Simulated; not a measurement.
# Pd4Tm3Ge4Ta4P4, PBE: a self-consistent calculation at fixed positions

Program: an electronic-structure code (development build), plane waves with its own PAW datasets. The cell is a stack of two films. It was generated, and needn't be a real material.

## Input

Lengths are in Å, energies in eV and positions fractional. Keys for the starting density, mixing and convergence are left out.

```yaml
crystal:
  lattice:
    - [7.058944, 0.025148, -0.03851]
    - [-0.970595, 3.606976, -0.018871]
    - [-0.073185, -0.090487, 13.709468]
  atoms:
    - { symbol: Pd, position: [0.6751, 0.742619, 0.056552] }
    - { symbol: Pd, position: [0.955679, 0.37747, 0.084454] }
    - { symbol: Pd, position: [0.512025, 0.650446, 0.284498] }
    - { symbol: Pd, position: [0.725679, 0.265137, 0.436076] }
    - { symbol: Tm, position: [0.912549, 0.850659, 0.284083] }
    - { symbol: Tm, position: [0.322297, 0.057428, 0.431524] }
    - { symbol: Tm, position: [0.31308, 0.049309, 0.071147] }
    - { symbol: Ge, position: [0.192651, 0.505309, 0.25045] }
    - { symbol: Ge, position: [0.046471, 0.4248, 0.468486] }
    - { symbol: Ge, position: [0.667928, 0.239662, 0.196096] }
    - { symbol: Ge, position: [0.577831, 0.69328, 0.523851] }
    - { symbol: Ta, position: [0.201186, 0.255348, 0.625397] }
    - { symbol: Ta, position: [0.345261, 0.329565, 0.80285] }
    - { symbol: Ta, position: [0.734163, 0.522085, 0.673112] }
    - { symbol: Ta, position: [0.891041, 0.598638, 0.854589] }
    - { symbol: P, position: [0.275939, 0.781555, 0.71602] }
    - { symbol: P, position: [0.434959, 0.871758, 0.896308] }
    - { symbol: P, position: [0.819486, 0.058953, 0.763415] }
    - { symbol: P, position: [0.973857, 0.128871, 0.944784] }
kpoints:
  mp_grid: { grid: [3, 5, 2], shift: [0.0, 0.0, 0.0] }
magnetization:
  spin_polarized: false
scf:
  occupations: { method: fermi_dirac }
  lower_state_search: "off"
hamiltonian:
  pseudopotentials: { kind: paw }
  xc: pbe
basis:
  ecutwfc: 420
```

## Result

- Free energy: -126555.7803 eV per cell, -6660.8305 eV per atom (its zero depends on the PAW datasets)
- Energy extrapolated to zero smearing: -126555.1708 eV per cell
- Valence electrons: 269
- k-points at the start of the run: 16
- Spin: not polarised

Electrons near each atom are the smooth valence density's integral over a sphere (radii in Å: Pd 1.40, Tm 1.40, Ge 1.40, Ta 1.40, P 1.39). The spheres may overlap, only waves up to 11 Å⁻¹ are summed, and the values aren't ionic charges.

| Atom | Electrons |
|---|---|
| Pd 1 | 17.26 |
| Pd 2 | 17.59 |
| Pd 3 | 17.61 |
| Pd 4 | 17.60 |
| Tm 5 | 21.13 |
| Tm 6 | 21.16 |
| Tm 7 | 20.90 |
| Ge 8 | 13.30 |
| Ge 9 | 13.34 |
| Ge 10 | 13.27 |
| Ge 11 | 13.24 |
| Ta 12 | 11.50 |
| Ta 13 | 11.80 |
| Ta 14 | 11.42 |
| Ta 15 | 11.73 |
| P 16 | 5.56 |
| P 17 | 4.82 |
| P 18 | 5.47 |
| P 19 | 5.33 |

Long-wave Fourier components of the smooth valence density, as its integral over the cell times exp(-iG·r), in electrons:

| h k l | d, Å | Re | Im |
|---|---|---|---|
| 0 0 1 | 13.708 | -11.0 | -51.7 |
| 0 0 2 | 6.854 | 4.29 | -1.94 |
| 1 0 0 | 6.822 | -4.84 | 7.86 |
| 1 0 -1 | 6.142 | 1.02 | 4.15 |
| 1 0 1 | 6.074 | 16.9 | 6.29 |
| 1 0 -2 | 4.869 | -9.19 | -8.24 |
| 1 0 2 | 4.802 | -4.19 | -2.95 |
| 0 0 3 | 4.569 | -8.05 | -30.9 |
| 1 0 -3 | 3.821 | 13.9 | -7.38 |
| 1 0 3 | 3.772 | -5.49 | 6.46 |
| 0 1 0 | 3.610 | -11.4 | -8.60 |
| 1 -1 0 | 3.595 | 7.65 | -11.0 |
| 0 1 -1 | 3.503 | -0.55 | 18.8 |
| 1 -1 1 | 3.482 | 5.80 | 5.90 |

This state isn't known to be the ground state.
